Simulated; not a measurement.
# Cu2Bi4S8K2, r2SCAN: a self-consistent calculation at fixed positions

Program: an electronic-structure code (development build), plane waves with its own PAW datasets. The cell matches entry 1527007 of the Crystallography Open Database, at 1.036 times its volume per atom.

## Input

Lengths are in Å, energies in eV and positions fractional. Keys for the starting density, mixing and convergence are left out.

```yaml
crystal:
  lattice:
    - [4.07576, 0.0, 0.0]
    - [2.03788, -6.967847, 0.0]
    - [0.0, 0.0, -14.430577]
  atoms:
    - { symbol: Cu, position: [0.1484, 0.7032, 0.5202] }
    - { symbol: Cu, position: [0.8516, 0.2968, 0.0202] }
    - { symbol: Bi, position: [0.38567, 0.22866, 0.82351] }
    - { symbol: Bi, position: [0.61433, 0.77134, 0.32351] }
    - { symbol: S, position: [0.2556, 0.4888, 0.368] }
    - { symbol: S, position: [0.7444, 0.5112, 0.868] }
    - { symbol: S, position: [0.2681, 0.4638, 0.637] }
    - { symbol: S, position: [0.7319, 0.5362, 0.137] }
    - { symbol: Bi, position: [0.65449, 0.69102, 0.70689] }
    - { symbol: Bi, position: [0.34551, 0.30898, 0.20689] }
    - { symbol: S, position: [0.0168, 0.9664, 0.7745] }
    - { symbol: S, position: [0.9832, 0.0336, 0.2745] }
    - { symbol: K, position: [0.1122, 0.7756, 0.9955] }
    - { symbol: K, position: [0.8878, 0.2244, 0.4955] }
    - { symbol: S, position: [0.4318, 0.1364, 0.0001] }
    - { symbol: S, position: [0.5682, 0.8636, 0.5001] }
kpoints:
  mp_grid: { grid: [5, 3, 2], shift: [0.0, 0.0, 0.0] }
magnetization:
  spin_polarized: false
scf:
  occupations: { method: fermi_dirac, width: 0.0193 }
  lower_state_search: "off"
hamiltonian:
  pseudopotentials: { kind: paw }
  xc: r2scan
basis:
  ecutwfc: 500
```

## Result

- Free energy: -73248.4297 eV per cell, -4578.0269 eV per atom (its zero depends on the PAW datasets)
- Energy extrapolated to zero smearing: -73248.4297 eV per cell
- Valence electrons: 164
- k-points at the start of the run: 16
- Spin: not polarised

Electrons near each atom are the smooth valence density's integral over a sphere (radii in Å: Cu 1.40, Bi 1.40, S 1.32, K 1.40). The spheres may overlap, only waves up to 11 Å⁻¹ are summed, and the values aren't ionic charges.

| Atom | Electrons |
|---|---|
| Cu 1 | 18.53 |
| Cu 2 | 18.53 |
| Bi 3 | 12.60 |
| Bi 4 | 12.60 |
| S 5 | 5.30 |
| S 6 | 5.30 |
| S 7 | 5.31 |
| S 8 | 5.31 |
| Bi 9 | 12.59 |
| Bi 10 | 12.59 |
| S 11 | 5.26 |
| S 12 | 5.26 |
| K 13 | 7.83 |
| K 14 | 7.83 |
| S 15 | 5.38 |
| S 16 | 5.38 |

Long-wave Fourier components of the smooth valence density, as its integral over the cell times exp(-iG·r), in electrons:

| h k l | d, Å | Re | Im |
|---|---|---|---|
| 0 0 2 | 7.215 | 10.5 | 2.48 |
| 0 1 0 | 6.968 | -17.3 | 0.00 |
| 0 1 1 | 6.275 | -5.90 | -41.3 |
| 0 1 -1 | 6.275 | 5.90 | -41.3 |
| 0 1 2 | 5.012 | -2.49 | 11.7 |
| 0 1 -2 | 5.012 | -2.49 | -11.7 |
| 0 1 3 | 3.958 | -1.57 | 7.80 |
| 0 1 -3 | 3.958 | 1.57 | 7.80 |
| 1 0 0 | 3.912 | 2.20 | 0.00 |
| 1 1 0 | 3.912 | 2.20 | 0.00 |
| 1 0 1 | 3.776 | 0.43 | 14.1 |
| 1 0 -1 | 3.776 | -0.43 | 14.1 |
| 1 1 1 | 3.776 | -0.43 | -14.1 |
| 1 1 -1 | 3.776 | 0.43 | -14.1 |

This state isn't known to be the ground state.
